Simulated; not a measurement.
# Ni12Sn4P, a composed functional +U: a self-consistent calculation at fixed positions

Program: an electronic-structure code (development build), plane waves with its own PAW datasets. The cell is a crystal's, with a point defect. It was generated, and needn't be a real material.

## Input

Lengths are in Å, energies in eV and positions fractional. Keys for the starting density, mixing and convergence are left out.

```yaml
crystal:
  lattice:
    - [3.823083, 3.846568, -3.857332]
    - [-3.840654, 3.853025, 3.846217]
    - [3.846536, -0.014343, 3.866442]
  atoms:
    - { symbol: Ni, position: [0.367865, 0.123843, 0.752015] }
    - { symbol: Ni, position: [0.86374, 0.618096, 0.766236] }
    - { symbol: Ni, position: [0.138026, 0.382209, 0.246971] }
    - { symbol: Ni, position: [0.623482, 0.883548, 0.242384] }
    - { symbol: Ni, position: [0.997969, 0.999341, 0.505622] }
    - { symbol: Ni, position: [0.502899, 0.507838, 0.508133] }
    - { symbol: Ni, position: [0.7515, 0.242732, 0.015792] }
    - { symbol: Ni, position: [0.251599, 0.758431, 0.004979] }
    - { symbol: Ni, position: [0.377414, 0.115387, 0.26374] }
    - { symbol: Ni, position: [0.865031, 0.634244, 0.253182] }
    - { symbol: Ni, position: [0.111616, 0.369034, 0.749353] }
    - { symbol: Ni, position: [0.626019, 0.876325, 0.747122] }
    - { symbol: Sn, position: [0.998008, 0.008397, 0.999843] }
    - { symbol: Sn, position: [0.509531, 0.51342, 0.002205] }
    - { symbol: Sn, position: [0.761022, 0.257245, 0.501408] }
    - { symbol: Sn, position: [0.243323, 0.754257, 0.502347] }
    - { symbol: P, position: [0.762719, 0.742764, 0.010591] }
kpoints:
  mp_grid: { grid: [3, 3, 4], shift: [0.5, 0.5, 0.5] }
magnetization:
  spin_polarized: false
scf:
  occupations: { method: fermi_dirac }
  lower_state_search: "off"
hamiltonian:
  pseudopotentials: { kind: paw }
  xc: { exchange: b88, correlation: lyp }
  hubbard:
    projectors: all-electron-ortho-atomic
    sites: [{ species: Ni, l: d, u_eff: 4.32 }]
basis:
  ecutwfc: 420
```

## Result

- Free energy: -95066.1562 eV per cell, -5592.1268 eV per atom (its zero depends on the PAW datasets)
- Energy extrapolated to zero smearing: -95065.9856 eV per cell
- Valence electrons: 277
- k-points at the start of the run: 18
- Spin: not polarised

Electrons near each atom are the smooth valence density's integral over a sphere (radii in Å: Ni 1.38, Sn 1.40, P 1.39). The spheres may overlap, only waves up to 11 Å⁻¹ are summed, and the values aren't ionic charges.

| Atom | Electrons |
|---|---|
| Ni 1 | 17.65 |
| Ni 2 | 18.43 |
| Ni 3 | 17.65 |
| Ni 4 | 18.22 |
| Ni 5 | 17.73 |
| Ni 6 | 17.68 |
| Ni 7 | 17.73 |
| Ni 8 | 17.70 |
| Ni 9 | 17.67 |
| Ni 10 | 18.53 |
| Ni 11 | 17.69 |
| Ni 12 | 18.10 |
| Sn 13 | 13.02 |
| Sn 14 | 13.10 |
| Sn 15 | 12.42 |
| Sn 16 | 12.42 |
| P 17 | 9.68 |

Eigenvalues of the Hubbard occupation matrices (for one spin):

- Ni 1 3d: 0.88 0.89 0.90 0.93 0.95
- Ni 2 3d: 0.86 0.91 0.92 0.94 0.95
- Ni 3 3d: 0.87 0.90 0.90 0.94 0.94
- Ni 4 3d: 0.85 0.91 0.92 0.93 0.95
- Ni 5 3d: 0.88 0.90 0.92 0.93 0.94
- Ni 6 3d: 0.88 0.90 0.92 0.93 0.94
- Ni 7 3d: 0.87 0.90 0.93 0.93 0.94
- Ni 8 3d: 0.87 0.90 0.93 0.93 0.94
- Ni 9 3d: 0.88 0.89 0.90 0.93 0.95
- Ni 10 3d: 0.86 0.91 0.92 0.94 0.95
- Ni 11 3d: 0.88 0.89 0.91 0.93 0.95
- Ni 12 3d: 0.86 0.90 0.92 0.93 0.95

Long-wave Fourier components of the smooth valence density, as its integral over the cell times exp(-iG·r), in electrons:

| h k l | d, Å | Re | Im |
|---|---|---|---|
| 0 1 0 | 6.286 | 2.95 | 5.51 |
| 1 0 0 | 6.279 | 0.30 | 6.53 |
| 0 0 1 | 5.454 | 4.52 | -0.85 |
| 1 -1 0 | 5.433 | 4.27 | 1.05 |
| 1 0 -1 | 4.132 | 0.63 | 2.73 |
| 0 1 -1 | 4.122 | -1.32 | 5.60 |
| 0 1 1 | 4.117 | 1.17 | 2.95 |
| 1 0 1 | 4.103 | 0.54 | 7.41 |
| 1 -1 -1 | 3.859 | -18.8 | -1.63 |
| 1 1 0 | 3.850 | -24.2 | -6.17 |
| 1 -1 1 | 3.839 | -18.6 | 3.80 |
| 1 -2 0 | 3.279 | -7.64 | -5.06 |
| 2 -1 0 | 3.276 | 0.48 | 5.76 |
| 1 1 -1 | 3.153 | -8.60 | -0.06 |

This state isn't known to be the ground state.
